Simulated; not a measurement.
# Rh8Sn4V4, PBE: a self-consistent calculation at fixed positions

Program: an electronic-structure code (development build), plane waves with its own PAW datasets. The cell is disordered. It was generated, and needn't be a real material.

## Input

Lengths are in Å, energies in eV and positions fractional. Keys for the starting density, mixing and convergence are left out.

```yaml
crystal:
  lattice:
    - [6.486371, -0.616354, 0.337277]
    - [-1.739377, 6.258866, 0.127324]
    - [-0.959961, 0.06331, 6.578756]
  atoms:
    - { symbol: Rh, position: [0.845647, 0.348952, 0.466661] }
    - { symbol: Rh, position: [0.989089, 0.893528, 0.965878] }
    - { symbol: Rh, position: [0.225947, 0.729777, 0.80164] }
    - { symbol: Rh, position: [0.36173, 0.145025, 0.725766] }
    - { symbol: Sn, position: [0.722288, 0.746204, 0.59477] }
    - { symbol: Sn, position: [0.501419, 0.978714, 0.46642] }
    - { symbol: Sn, position: [0.038214, 0.253355, 0.779084] }
    - { symbol: Sn, position: [0.659748, 0.014458, 0.89408] }
    - { symbol: V, position: [0.26801, 0.180464, 0.267172] }
    - { symbol: V, position: [0.03302, 0.426538, 0.116569] }
    - { symbol: V, position: [0.830499, 0.016744, 0.262786] }
    - { symbol: V, position: [0.413782, 0.464992, 0.961437] }
    - { symbol: Rh, position: [0.400472, 0.599755, 0.334179] }
    - { symbol: Rh, position: [0.082831, 0.799904, 0.44762] }
    - { symbol: Rh, position: [0.756903, 0.605949, 0.205933] }
    - { symbol: Rh, position: [0.750052, 0.422226, 0.811043] }
kpoints:
  mp_grid: { grid: [3, 3, 3], shift: [0.0, 0.0, 0.0] }
magnetization:
  spin_polarized: false
scf:
  occupations: { method: tetrahedron }
  lower_state_search: "off"
hamiltonian:
  pseudopotentials: { kind: paw }
  xc: pbe
basis:
  ecutwfc: 420
```

## Result

- Free energy: -86962.0335 eV per cell, -5435.1271 eV per atom (its zero depends on the PAW datasets)
- Valence electrons: 244
- k-points at the start of the run: 14
- Spin: not polarised

Electrons near each atom are the smooth valence density's integral over a sphere (radii in Å: Rh 1.40, Sn 1.40, V 1.40). The spheres may overlap, only waves up to 11 Å⁻¹ are summed, and the values aren't ionic charges.

| Atom | Electrons |
|---|---|
| Rh 1 | 16.50 |
| Rh 2 | 16.51 |
| Rh 3 | 16.37 |
| Rh 4 | 16.60 |
| Sn 5 | 12.76 |
| Sn 6 | 12.96 |
| Sn 7 | 12.93 |
| Sn 8 | 12.76 |
| V 9 | 12.12 |
| V 10 | 12.32 |
| V 11 | 12.48 |
| V 12 | 12.34 |
| Rh 13 | 16.43 |
| Rh 14 | 16.51 |
| Rh 15 | 16.56 |
| Rh 16 | 16.66 |

Long-wave Fourier components of the smooth valence density, as its integral over the cell times exp(-iG·r), in electrons:

| h k l | d, Å | Re | Im |
|---|---|---|---|
| 0 0 1 | 6.615 | -2.20 | 6.63 |
| 1 0 0 | 6.080 | 14.4 | 10.3 |
| 0 1 0 | 6.067 | -4.29 | 6.75 |
| 1 -1 0 | 5.336 | 0.23 | -9.74 |
| 1 0 -1 | 4.652 | 3.94 | 3.19 |
| 0 1 1 | 4.555 | 2.04 | 2.18 |
| 0 1 -1 | 4.392 | -20.4 | -19.5 |
| 1 -1 -1 | 4.366 | 4.58 | 26.4 |
| 1 0 1 | 4.319 | 16.4 | -7.34 |
| 1 -1 1 | 3.969 | 31.7 | -12.6 |
| 1 1 0 | 3.693 | 0.94 | -6.30 |
| 0 0 2 | 3.308 | -17.2 | 37.8 |
| 1 1 -1 | 3.257 | 6.31 | 14.3 |
| 2 -1 0 | 3.208 | -8.12 | -10.4 |

This state isn't known to be the ground state.
